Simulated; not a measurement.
# Li2Sn2P2S8, r2SCAN: a self-consistent calculation at fixed positions

Program: an electronic-structure code (development build), plane waves with its own PAW datasets. The cell is a known structure type with other elements put in, then strained and with its atoms displaced. It was generated, and needn't be a real material.

## Input

Lengths are in Å, energies in eV and positions fractional. Keys for the starting density, mixing and convergence are left out.

```yaml
crystal:
  lattice:
    - [-9.996072, 0.03741, -0.286923]
    - [0.106658, -4.867085, 3.193014]
    - [0.069758, 4.818709, 3.115412]
  atoms:
    - { symbol: Li, position: [0.501057, 0.606338, 0.609428] }
    - { symbol: Li, position: [0.001027, 0.616418, 0.6111] }
    - { symbol: Sn, position: [0.503915, 0.111195, 0.10853] }
    - { symbol: Sn, position: [0.994463, 0.11484, 0.108731] }
    - { symbol: P, position: [0.247784, 0.41316, 0.849834] }
    - { symbol: P, position: [0.753668, 0.860464, 0.407113] }
    - { symbol: S, position: [0.745956, 0.928956, 0.801547] }
    - { symbol: S, position: [0.24955, 0.798457, 0.92522] }
    - { symbol: S, position: [0.251538, 0.417359, 0.223531] }
    - { symbol: S, position: [0.74384, 0.218759, 0.415061] }
    - { symbol: S, position: [0.583176, 0.650041, 0.218284] }
    - { symbol: S, position: [0.424452, 0.217728, 0.66286] }
    - { symbol: S, position: [0.922537, 0.656541, 0.206397] }
    - { symbol: S, position: [0.076565, 0.203128, 0.649396] }
kpoints:
  mp_grid: { grid: [2, 4, 4], shift: [0.5, 0.5, 0.0] }
magnetization:
  spin_polarized: false
scf:
  occupations: { method: fermi_dirac }
  lower_state_search: "off"
hamiltonian:
  pseudopotentials: { kind: paw }
  xc: r2scan
basis:
  ecutwfc: 500
```

## Result

- Free energy: -21259.4173 eV per cell, -1518.5298 eV per atom (its zero depends on the PAW datasets)
- Energy extrapolated to zero smearing: -21259.4171 eV per cell
- Valence electrons: 92
- k-points at the start of the run: 16
- Spin: not polarised

Electrons near each atom are the smooth valence density's integral over a sphere (radii in Å: Li 1.40, Sn 1.40, P 1.39, S 1.32). The spheres may overlap, only waves up to 11 Å⁻¹ are summed, and the values aren't ionic charges.

| Atom | Electrons |
|---|---|
| Li 1 | 2.53 |
| Li 2 | 2.45 |
| Sn 3 | 11.95 |
| Sn 4 | 11.94 |
| P 5 | 5.14 |
| P 6 | 5.24 |
| S 7 | 5.35 |
| S 8 | 5.35 |
| S 9 | 5.34 |
| S 10 | 5.41 |
| S 11 | 5.43 |
| S 12 | 5.31 |
| S 13 | 5.32 |
| S 14 | 5.40 |

Long-wave Fourier components of the smooth valence density, as its integral over the cell times exp(-iG·r), in electrons:

| h k l | d, Å | Re | Im |
|---|---|---|---|
| 1 0 0 | 9.984 | -0.18 | 1.00 |
| 0 1 0 | 5.319 | 12.2 | -12.6 |
| 0 0 1 | 5.244 | 12.4 | -12.1 |
| 2 0 0 | 4.992 | 11.9 | -0.51 |
| 0 1 -1 | 4.842 | 12.7 | -0.56 |
| 1 -1 0 | 4.798 | 6.76 | 8.57 |
| 1 0 -1 | 4.728 | -7.51 | -7.32 |
| 1 1 0 | 4.597 | -5.98 | 8.95 |
| 1 0 1 | 4.562 | 7.55 | -7.45 |
| 1 -1 1 | 4.369 | -3.24 | 0.35 |
| 1 1 -1 | 4.345 | 2.35 | 0.25 |
| 2 -1 0 | 3.737 | 8.67 | 10.9 |
| 2 0 -1 | 3.697 | 8.75 | 10.5 |
| 2 1 0 | 3.550 | 8.50 | -10.6 |

This state isn't known to be the ground state.
